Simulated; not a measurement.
# FeTi2Se4, r2SCAN: a self-consistent calculation at fixed positions

Program: an electronic-structure code (development build), plane waves with its own PAW datasets. The cell is a known structure type with other elements put in, then strained and with its atoms displaced. It was generated, and needn't be a real material.

## Input

Lengths are in Å, energies in eV and positions fractional. Keys for the starting density, mixing and convergence are left out.

```yaml
crystal:
  lattice:
    - [0.107963, 3.632938, -0.033554]
    - [6.514339, 0.186995, -0.032833]
    - [-3.158826, 1.781621, -6.583806]
  atoms:
    - { symbol: Fe, position: [0.999378, 0.029336, 0.015846] }
    - { symbol: Ti, position: [0.202283, 0.701834, 0.470027] }
    - { symbol: Ti, position: [0.78013, 0.231765, 0.479569] }
    - { symbol: Se, position: [0.338585, 0.961644, 0.236787] }
    - { symbol: Se, position: [0.586347, 0.063868, 0.762734] }
    - { symbol: Se, position: [0.866207, 0.470316, 0.25044] }
    - { symbol: Se, position: [0.07514, 0.577037, 0.777563] }
kpoints:
  mp_grid: { grid: [5, 3, 3], shift: [0.5, 0.0, 0.0] }
magnetization:
  spin_polarized: false
scf:
  occupations: { method: fermi_dirac, width: 0.1391 }
  lower_state_search: "off"
hamiltonian:
  pseudopotentials: { kind: paw }
  xc: r2scan
basis:
  ecutwfc: 500
```

## Result

- Free energy: -31411.4707 eV per cell, -4487.3530 eV per atom (its zero depends on the PAW datasets)
- Energy extrapolated to zero smearing: -31411.2636 eV per cell
- Valence electrons: 104
- k-points at the start of the run: 23
- Spin: not polarised

Electrons near each atom are the smooth valence density's integral over a sphere (radii in Å: Fe 1.40, Ti 1.40, Se 1.40). The spheres may overlap, only waves up to 11 Å⁻¹ are summed, and the values aren't ionic charges.

| Atom | Electrons |
|---|---|
| Fe 1 | 15.33 |
| Ti 2 | 10.70 |
| Ti 3 | 10.62 |
| Se 4 | 15.18 |
| Se 5 | 14.99 |
| Se 6 | 15.19 |
| Se 7 | 14.93 |

Long-wave Fourier components of the smooth valence density, as its integral over the cell times exp(-iG·r), in electrons:

| h k l | d, Å | Re | Im |
|---|---|---|---|
| 0 0 1 | 6.582 | -1.15 | -4.91 |
| 0 1 0 | 5.858 | 12.5 | -1.22 |
| 0 1 -1 | 5.807 | 16.0 | -1.02 |
| 0 1 1 | 3.657 | 13.8 | -1.24 |
| 0 1 -2 | 3.620 | 11.9 | 2.94 |
| 1 0 1 | 3.514 | 6.38 | -4.88 |
| 1 0 0 | 3.482 | 18.3 | -0.27 |
| 0 0 2 | 3.291 | -18.9 | 6.38 |
| 0 2 -1 | 3.253 | 1.72 | 5.40 |
| 1 1 0 | 3.250 | 2.88 | -0.45 |
| 1 -1 1 | 3.093 | 6.71 | -4.63 |
| 1 1 1 | 2.939 | -39.7 | -10.7 |
| 0 2 0 | 2.929 | 30.9 | -17.5 |
| 0 2 -2 | 2.904 | -39.9 | 2.03 |

This state isn't known to be the ground state.
